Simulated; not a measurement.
# HgS4Cd, PBE: a self-consistent calculation at fixed positions

Program: an electronic-structure code (development build), plane waves with its own PAW datasets. The cell is strained, with displaced atoms. It was generated, and needn't be a real material.

## Input

Lengths are in Å, energies in eV and positions fractional. Keys for the starting density, mixing and convergence are left out.

```yaml
crystal:
  lattice:
    - [0.012286, 0.056329, 4.486619]
    - [5.861592, -5.925895, 2.184925]
    - [5.765433, 5.842023, -2.152351]
  atoms:
    - { symbol: Hg, position: [0.074486, 0.014631, 0.002659] }
    - { symbol: S, position: [0.41059, 0.033718, 0.282671] }
    - { symbol: S, position: [0.591803, 0.297602, 0.010335] }
    - { symbol: S, position: [0.093726, 0.996083, 0.701384] }
    - { symbol: S, position: [0.789294, 0.716711, 0.000519] }
    - { symbol: Cd, position: [0.719855, 0.47916, 0.51842] }
kpoints:
  mp_grid: { grid: [4, 2, 3], shift: [0.0, 0.5, 0.5] }
magnetization:
  spin_polarized: false
scf:
  occupations: { method: fermi_dirac }
  lower_state_search: "off"
hamiltonian:
  pseudopotentials: { kind: paw }
  xc: pbe
basis:
  ecutwfc: 420
```

## Result

- Free energy: -25667.0787 eV per cell, -4277.8465 eV per atom (its zero depends on the PAW datasets)
- Energy extrapolated to zero smearing: -25666.7606 eV per cell
- Valence electrons: 64
- k-points at the start of the run: 12
- Spin: not polarised

Electrons near each atom are the smooth valence density's integral over a sphere (radii in Å: Hg 1.40, S 1.32, Cd 1.40). The spheres may overlap, only waves up to 11 Å⁻¹ are summed, and the values aren't ionic charges.

| Atom | Electrons |
|---|---|
| Hg 1 | 18.42 |
| S 2 | 4.87 |
| S 3 | 4.78 |
| S 4 | 4.86 |
| S 5 | 4.75 |
| Cd 6 | 18.47 |

Long-wave Fourier components of the smooth valence density, as its integral over the cell times exp(-iG·r), in electrons:

| h k l | d, Å | Re | Im |
|---|---|---|---|
| 0 1 0 | 8.349 | 7.96 | -5.03 |
| 0 0 1 | 8.230 | 8.08 | 1.35 |
| 0 1 -1 | 5.910 | 30.9 | 3.19 |
| 0 1 1 | 5.813 | 28.5 | -1.22 |
| 1 0 0 | 4.229 | 8.40 | 10.4 |
| 1 1 0 | 4.193 | 16.8 | -24.1 |
| 1 0 -1 | 4.177 | 15.8 | -21.5 |
| 0 2 0 | 4.175 | 31.0 | 0.54 |
| 1 1 -1 | 4.159 | 4.43 | 3.53 |
| 0 0 2 | 4.115 | 31.4 | -5.34 |
| 0 2 -1 | 3.748 | -6.09 | -7.66 |
| 0 1 -2 | 3.715 | -7.31 | -5.03 |
| 0 2 1 | 3.698 | -9.75 | -3.94 |
| 0 1 2 | 3.667 | -8.33 | -0.07 |

This state isn't known to be the ground state.
